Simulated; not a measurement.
# Co2P2, r2SCAN: a self-consistent calculation at fixed positions

Program: an electronic-structure code (development build), plane waves with its own PAW datasets. The cell is a known structure type with other elements put in, at an estimated volume. It was generated, and needn't be a real material.

## Input

Lengths are in Å, energies in eV and positions fractional. Keys for the starting density, mixing and convergence are left out.

```yaml
crystal:
  lattice:
    - [4.91012695, 2.45506348, 2.45506348]
    - [2.45506348, 4.91012695, 2.45506348]
    - [2.45506348, 2.45506348, 4.91012695]
  atoms:
    - { symbol: Co, position: [0.0, 0.0, 0.0], spin: 4.0 }
    - { symbol: Co, position: [0.5, 0.5, 0.5], spin: 4.0 }
    - { symbol: P, position: [0.25, 0.25, 0.25] }
    - { symbol: P, position: [0.75, 0.75, 0.75] }
kpoints:
  mp_grid: { grid: [6, 6, 6], shift: [0.5, 0.5, 0.5] }
magnetization:
  spin_polarized: true
scf:
  occupations: { method: fermi_dirac }
hamiltonian:
  pseudopotentials: { kind: paw }
  xc: r2scan
basis:
  ecutwfc: 500
```

## Result

- Free energy: -11780.5804 eV per cell, -2945.1451 eV per atom (its zero depends on the PAW datasets)
- Energy extrapolated to zero smearing: -11780.5347 eV per cell
- Valence electrons: 44
- k-points at the start of the run: 108 (the crystal's symmetry wasn't imposed)
- Spin: collinear
- Total spin moment of the cell: about 2.8 μB

Electrons near each atom are the smooth valence density's integral over a sphere (radii in Å: Co 1.39, P 1.39). The spheres may overlap, only waves up to 11 Å⁻¹ are summed, and the values aren't ionic charges. The spin moments are the program's own, from other spheres that don't overlap.

| Atom | Electrons | Spin moment, μB |
|---|---|---|
| Co 1 | 16.57 | 1.10 |
| Co 2 | 16.48 | 1.82 |
| P 3 | 4.64 | -0.07 |
| P 4 | 4.64 | -0.07 |

Long-wave Fourier components of the smooth valence density, as its integral over the cell times exp(-iG·r), in electrons:

| h k l | d, Å | Re | Im |
|---|---|---|---|
| 1 1 1 | 5.670 | 0.04 | 0.00 |
| 0 0 1 | 2.961 | 0.08 | 0.00 |
| 1 0 0 | 2.961 | 0.08 | 0.00 |
| 0 1 0 | 2.961 | 0.08 | 0.00 |
| 2 2 2 | 2.835 | 21.4 | 0.00 |
| 0 1 1 | 2.835 | 21.3 | 0.00 |
| 1 0 1 | 2.835 | 21.3 | 0.00 |
| 1 1 0 | 2.835 | 21.3 | 0.00 |
| 2 1 1 | 2.455 | 24.2 | 0.00 |
| 1 1 2 | 2.455 | 24.2 | 0.00 |
| 1 2 1 | 2.455 | 24.2 | 0.00 |
| 3 3 3 | 1.890 | -0.02 | 0.00 |
| 2 2 3 | 1.890 | -0.05 | 0.00 |
| 3 2 2 | 1.890 | -0.05 | 0.00 |

This state isn't known to be the ground state.
